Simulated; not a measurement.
# NaBeH3, PBE: a self-consistent calculation at fixed positions

Program: an electronic-structure code (development build), plane waves with its own PAW datasets. The cell matches entry 4343940 of the Crystallography Open Database, at 1.005 times its volume per atom.

## Input

Lengths are in Å, energies in eV and positions fractional. Keys for the starting density, mixing and convergence are left out.

```yaml
crystal:
  lattice:
    - [3.27162, 0.0, 0.0]
    - [0.0, 3.27162, 0.0]
    - [0.0, 0.0, 3.27162]
  atoms:
    - { symbol: Na, position: [0.5, 0.5, 0.5] }
    - { symbol: Be, position: [0.0, 0.0, 0.0] }
    - { symbol: H, position: [0.0, 0.0, 0.5] }
    - { symbol: H, position: [0.5, 0.0, 0.0] }
    - { symbol: H, position: [0.0, 0.5, 0.0] }
kpoints:
  mp_grid: { grid: [6, 6, 6], shift: [0.5, 0.5, 0.5] }
magnetization:
  spin_polarized: false
scf:
  occupations: { method: fermi_dirac }
  lower_state_search: "off"
hamiltonian:
  pseudopotentials: { kind: paw }
  xc: pbe
basis:
  ecutwfc: 420
```

## Result

- Free energy: -1627.0231 eV per cell, -325.4046 eV per atom (its zero depends on the PAW datasets)
- Energy extrapolated to zero smearing: -1627.0231 eV per cell
- Valence electrons: 14
- k-points at the start of the run: 10
- Spin: not polarised

Electrons near each atom are the smooth valence density's integral over a sphere (radii in Å: Na 1.40, Be 1.31, H 0.66). The spheres may overlap, only waves up to 11 Å⁻¹ are summed, and the values aren't ionic charges.

| Atom | Electrons |
|---|---|
| Na 1 | 8.48 |
| Be 2 | 2.22 |
| H 3 | 0.72 |
| H 4 | 0.72 |
| H 5 | 0.72 |

Long-wave Fourier components of the smooth valence density, as its integral over the cell times exp(-iG·r), in electrons:

| h k l | d, Å | Re | Im |
|---|---|---|---|
| 0 0 1 | 3.272 | -5.43 | 0.00 |
| 0 1 0 | 3.272 | -5.43 | 0.00 |
| 1 0 0 | 3.272 | -5.43 | 0.00 |
| 0 1 1 | 2.313 | 5.43 | 0.00 |
| 0 1 -1 | 2.313 | 5.43 | 0.00 |
| 1 0 1 | 2.313 | 5.43 | 0.00 |
| 1 0 -1 | 2.313 | 5.43 | 0.00 |
| 1 1 0 | 2.313 | 5.43 | 0.00 |
| 1 -1 0 | 2.313 | 5.43 | 0.00 |
| 1 1 1 | 1.889 | -6.44 | 0.00 |
| 1 1 -1 | 1.889 | -6.44 | 0.00 |
| 1 -1 1 | 1.889 | -6.44 | 0.00 |
| 1 -1 -1 | 1.889 | -6.44 | 0.00 |
| 0 0 2 | 1.636 | 5.42 | 0.00 |

This state isn't known to be the ground state.
